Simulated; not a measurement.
# Sn2Nb6, r2SCAN: a self-consistent calculation at fixed positions

Program: an electronic-structure code (development build), plane waves with its own PAW datasets. The cell is a known structure type with other elements put in, at an estimated volume. It was generated, and needn't be a real material.

## Input

Lengths are in Å, energies in eV and positions fractional. Keys for the starting density, mixing and convergence are left out.

```yaml
crystal:
  lattice:
    - [5.310639, 0.0, 0.0]
    - [0.0, 5.310639, 0.0]
    - [0.0, 0.0, 5.310639]
  atoms:
    - { symbol: Sn, position: [0.0, 0.0, 0.0] }
    - { symbol: Sn, position: [0.5, 0.5, 0.5] }
    - { symbol: Nb, position: [0.25, 0.0, 0.5] }
    - { symbol: Nb, position: [0.5, 0.75, 0.0] }
    - { symbol: Nb, position: [0.75, 0.0, 0.5] }
    - { symbol: Nb, position: [0.5, 0.25, 0.0] }
    - { symbol: Nb, position: [0.0, 0.5, 0.75] }
    - { symbol: Nb, position: [0.0, 0.5, 0.25] }
kpoints:
  mp_grid: { grid: [4, 4, 4], shift: [0.0, 0.0, 0.0] }
magnetization:
  spin_polarized: false
scf:
  occupations: { method: fermi_dirac }
  lower_state_search: "off"
hamiltonian:
  pseudopotentials: { kind: paw }
  xc: r2scan
basis:
  ecutwfc: 500
```

## Result

- Free energy: -39461.0503 eV per cell, -4932.6313 eV per atom (its zero depends on the PAW datasets)
- Energy extrapolated to zero smearing: -39460.8991 eV per cell
- Valence electrons: 106
- k-points at the start of the run: 10
- Spin: not polarised

Electrons near each atom are the smooth valence density's integral over a sphere (radii in Å: Sn 1.40, Nb 1.40). The spheres may overlap, only waves up to 11 Å⁻¹ are summed, and the values aren't ionic charges.

| Atom | Electrons |
|---|---|
| Sn 1 | 12.58 |
| Sn 2 | 12.58 |
| Nb 3 | 11.39 |
| Nb 4 | 11.39 |
| Nb 5 | 11.39 |
| Nb 6 | 11.39 |
| Nb 7 | 11.39 |
| Nb 8 | 11.39 |

Long-wave Fourier components of the smooth valence density, as its integral over the cell times exp(-iG·r), in electrons:

| h k l | d, Å | Re | Im |
|---|---|---|---|
| 0 1 1 | 3.755 | 2.49 | 0.00 |
| 0 1 -1 | 3.755 | 2.49 | 0.00 |
| 1 0 1 | 3.755 | 2.49 | 0.00 |
| 1 0 -1 | 3.755 | 2.49 | 0.00 |
| 1 1 0 | 3.755 | 2.49 | 0.00 |
| 1 -1 0 | 3.755 | 2.49 | 0.00 |
| 0 0 2 | 2.655 | 26.3 | 0.00 |
| 0 2 0 | 2.655 | 26.3 | 0.00 |
| 2 0 0 | 2.655 | 26.3 | 0.00 |
| 0 1 2 | 2.375 | 19.7 | 0.00 |
| 0 1 -2 | 2.375 | 19.7 | 0.00 |
| 0 2 1 | 2.375 | -19.7 | 0.00 |
| 0 2 -1 | 2.375 | -19.7 | 0.00 |
| 1 0 2 | 2.375 | -19.7 | 0.00 |

This state isn't known to be the ground state.
